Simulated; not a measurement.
# Bi2O6Al2, PBE: a self-consistent calculation at fixed positions

Program: an electronic-structure code (development build), plane waves with its own PAW datasets. The cell is strained, with displaced atoms. It was generated, and needn't be a real material.

## Input

Lengths are in Å, energies in eV and positions fractional. Keys for the starting density, mixing and convergence are left out.

```yaml
crystal:
  lattice:
    - [2.594138, 4.644177, -0.131928]
    - [-2.916316, 4.830187, -0.113396]
    - [0.092002, -3.275755, 4.614337]
  atoms:
    - { symbol: Bi, position: [0.966593, 0.010727, 0.972581] }
    - { symbol: Bi, position: [0.528636, 0.468033, 0.512195] }
    - { symbol: O, position: [0.460307, 0.421071, 0.845589] }
    - { symbol: O, position: [0.915229, 0.503583, 0.884817] }
    - { symbol: O, position: [0.419706, 0.993269, 0.873334] }
    - { symbol: O, position: [0.46887, 0.936778, 0.380183] }
    - { symbol: O, position: [0.925272, 0.975598, 0.345746] }
    - { symbol: O, position: [0.981198, 0.406101, 0.367218] }
    - { symbol: Al, position: [0.266951, 0.236374, 0.704614] }
    - { symbol: Al, position: [0.728198, 0.728293, 0.157677] }
kpoints:
  mp_grid: { grid: [4, 4, 4], shift: [0.0, 0.0, 0.5] }
magnetization:
  spin_polarized: false
scf:
  occupations: { method: fermi_dirac }
  lower_state_search: "off"
hamiltonian:
  pseudopotentials: { kind: paw }
  xc: pbe
basis:
  ecutwfc: 420
```

## Result

- Free energy: -29274.5981 eV per cell, -2927.4598 eV per atom (its zero depends on the PAW datasets)
- Energy extrapolated to zero smearing: -29274.5981 eV per cell
- Valence electrons: 72
- k-points at the start of the run: 32
- Spin: not polarised

Electrons near each atom are the smooth valence density's integral over a sphere (radii in Å: Bi 1.40, O 0.95, Al 1.40). The spheres may overlap, only waves up to 11 Å⁻¹ are summed, and the values aren't ionic charges.

| Atom | Electrons |
|---|---|
| Bi 1 | 12.60 |
| Bi 2 | 12.72 |
| O 3 | 5.95 |
| O 4 | 5.82 |
| O 5 | 5.75 |
| O 6 | 5.69 |
| O 7 | 5.76 |
| O 8 | 5.68 |
| Al 9 | 5.11 |
| Al 10 | 3.75 |

Long-wave Fourier components of the smooth valence density, as its integral over the cell times exp(-iG·r), in electrons:

| h k l | d, Å | Re | Im |
|---|---|---|---|
| 0 1 0 | 4.583 | 1.32 | -5.18 |
| 1 1 -1 | 4.536 | 0.41 | 0.22 |
| 0 0 1 | 4.528 | 0.39 | 2.49 |
| 1 0 0 | 4.329 | -0.86 | 4.82 |
| 0 1 -1 | 4.010 | 9.22 | 7.62 |
| 1 0 -1 | 3.880 | 9.84 | 7.15 |
| 1 1 0 | 3.787 | 8.21 | -3.37 |
| 1 1 -2 | 2.828 | 7.73 | 5.23 |
| 1 2 -1 | 2.817 | 6.64 | -0.14 |
| 0 1 1 | 2.767 | 11.0 | -5.46 |
| 1 -1 0 | 2.750 | 6.92 | -1.89 |
| 1 0 1 | 2.693 | 11.9 | -7.09 |
| 2 1 -1 | 2.656 | 5.68 | -0.64 |
| 1 2 -2 | 2.438 | -0.86 | -4.30 |

This state isn't known to be the ground state.
